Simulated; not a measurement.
# LaSi2Ru2, r2SCAN: a self-consistent calculation at fixed positions

Program: an electronic-structure code (development build), plane waves with its own PAW datasets. The cell is a known structure type with other elements put in, at an estimated volume. It was generated, and needn't be a real material.

## Input

Lengths are in Å, energies in eV and positions fractional. Keys for the starting density, mixing and convergence are left out.

```yaml
crystal:
  lattice:
    - [0.0, 4.160467, 0.0]
    - [4.160467, 0.0, 0.0]
    - [2.080233, 2.080233, -5.218704]
  atoms:
    - { symbol: La, position: [0.0, 0.0, 0.0] }
    - { symbol: Si, position: [0.38, 0.38, 0.24] }
    - { symbol: Si, position: [0.62, 0.62, 0.76] }
    - { symbol: Ru, position: [0.75, 0.25, 0.5] }
    - { symbol: Ru, position: [0.25, 0.75, 0.5] }
kpoints:
  mp_grid: { grid: [5, 5, 4], shift: [0.0, 0.0, 0.0] }
magnetization:
  spin_polarized: false
scf:
  occupations: { method: fermi_dirac }
  lower_state_search: "off"
hamiltonian:
  pseudopotentials: { kind: paw }
  xc: r2scan
basis:
  ecutwfc: 500
```

## Result

- Free energy: -19328.3368 eV per cell, -3865.6674 eV per atom (its zero depends on the PAW datasets)
- Energy extrapolated to zero smearing: -19328.2783 eV per cell
- Valence electrons: 51
- k-points at the start of the run: 33
- Spin: not polarised

Electrons near each atom are the smooth valence density's integral over a sphere (radii in Å: La 1.40, Si 1.40, Ru 1.40). The spheres may overlap, only waves up to 11 Å⁻¹ are summed, and the values aren't ionic charges.

| Atom | Electrons |
|---|---|
| La 1 | 8.22 |
| Si 2 | 3.73 |
| Si 3 | 3.73 |
| Ru 4 | 15.26 |
| Ru 5 | 15.26 |

Long-wave Fourier components of the smooth valence density, as its integral over the cell times exp(-iG·r), in electrons:

| h k l | d, Å | Re | Im |
|---|---|---|---|
| 0 0 1 | 5.219 | -19.1 | 0.00 |
| 0 1 0 | 3.865 | 3.00 | 0.00 |
| 0 1 1 | 3.865 | 3.00 | 0.00 |
| 1 0 0 | 3.865 | 3.00 | 0.00 |
| 1 0 1 | 3.865 | 3.00 | 0.00 |
| 1 1 1 | 2.942 | -13.1 | 0.00 |
| 1 -1 0 | 2.942 | -13.1 | 0.00 |
| 0 1 2 | 2.669 | 4.11 | 0.00 |
| 0 1 -1 | 2.669 | 4.11 | 0.00 |
| 1 0 2 | 2.669 | 4.11 | 0.00 |
| 1 0 -1 | 2.669 | 4.11 | 0.00 |
| 0 0 2 | 2.609 | 18.2 | 0.00 |
| 1 1 0 | 2.563 | 19.3 | 0.00 |
| 1 1 2 | 2.563 | 19.3 | 0.00 |

This state isn't known to be the ground state.
